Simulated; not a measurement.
# Pt4Al3Ca4, revPBE: a self-consistent calculation at fixed positions

Program: an electronic-structure code (development build), plane waves with its own PAW datasets. The cell is a crystal's, with a point defect. It was generated, and needn't be a real material.

## Input

Lengths are in Å, energies in eV and positions fractional. Keys for the starting density, mixing and convergence are left out.

```yaml
crystal:
  lattice:
    - [7.169084, 0.051454, 0.05098]
    - [0.030804, 4.225005, 0.002982]
    - [0.055221, 0.005395, 7.524997]
  atoms:
    - { symbol: Pt, position: [0.824164, 0.272525, 0.400521] }
    - { symbol: Pt, position: [0.674752, 0.754665, 0.893217] }
    - { symbol: Pt, position: [0.295278, 0.249437, 0.136696] }
    - { symbol: Pt, position: [0.161146, 0.729518, 0.640692] }
    - { symbol: Al, position: [0.37851, 0.734947, 0.929028] }
    - { symbol: Al, position: [0.674337, 0.255083, 0.044907] }
    - { symbol: Al, position: [0.880432, 0.692321, 0.595676] }
    - { symbol: Ca, position: [0.470333, 0.75467, 0.353114] }
    - { symbol: Ca, position: [0.023255, 0.246934, 0.828145] }
    - { symbol: Ca, position: [0.999383, 0.752919, 0.173458] }
    - { symbol: Ca, position: [0.531082, 0.212529, 0.694032] }
kpoints:
  mp_grid: { grid: [3, 4, 3], shift: [0.0, 0.5, 0.5] }
magnetization:
  spin_polarized: false
scf:
  occupations: { method: fermi_dirac, width: 0.1198 }
  lower_state_search: "off"
hamiltonian:
  pseudopotentials: { kind: paw }
  xc: revpbe
basis:
  ecutwfc: 420
```

## Result

- Free energy: -59035.8118 eV per cell, -5366.8920 eV per atom (its zero depends on the PAW datasets)
- Energy extrapolated to zero smearing: -59035.6893 eV per cell
- Valence electrons: 121
- k-points at the start of the run: 18
- Spin: not polarised

Electrons near each atom are the smooth valence density's integral over a sphere (radii in Å: Pt 1.40, Al 1.40, Ca 1.40). The spheres may overlap, only waves up to 11 Å⁻¹ are summed, and the values aren't ionic charges.

| Atom | Electrons |
|---|---|
| Pt 1 | 16.98 |
| Pt 2 | 17.44 |
| Pt 3 | 17.00 |
| Pt 4 | 17.23 |
| Al 5 | 2.69 |
| Al 6 | 2.39 |
| Al 7 | 3.08 |
| Ca 8 | 8.47 |
| Ca 9 | 8.70 |
| Ca 10 | 8.53 |
| Ca 11 | 8.68 |

Long-wave Fourier components of the smooth valence density, as its integral over the cell times exp(-iG·r), in electrons:

| h k l | d, Å | Re | Im |
|---|---|---|---|
| 0 0 1 | 7.524 | 2.17 | 3.79 |
| 1 0 0 | 7.168 | 3.27 | 0.44 |
| 1 0 1 | 5.228 | -10.1 | -2.16 |
| 1 0 -1 | 5.153 | -4.38 | -2.92 |
| 0 1 0 | 4.225 | -1.86 | 1.33 |
| 0 0 2 | 3.762 | -9.97 | 0.90 |
| 0 1 1 | 3.686 | -10.8 | 2.39 |
| 0 1 -1 | 3.682 | 16.0 | 0.25 |
| 1 1 0 | 3.663 | -2.67 | -0.82 |
| 1 -1 0 | 3.617 | -4.25 | 1.00 |
| 2 0 0 | 3.584 | -6.94 | -5.71 |
| 1 0 2 | 3.351 | -39.4 | 3.95 |
| 1 0 -2 | 3.312 | 36.4 | 15.5 |
| 1 1 1 | 3.304 | -32.4 | 1.33 |

This state isn't known to be the ground state.
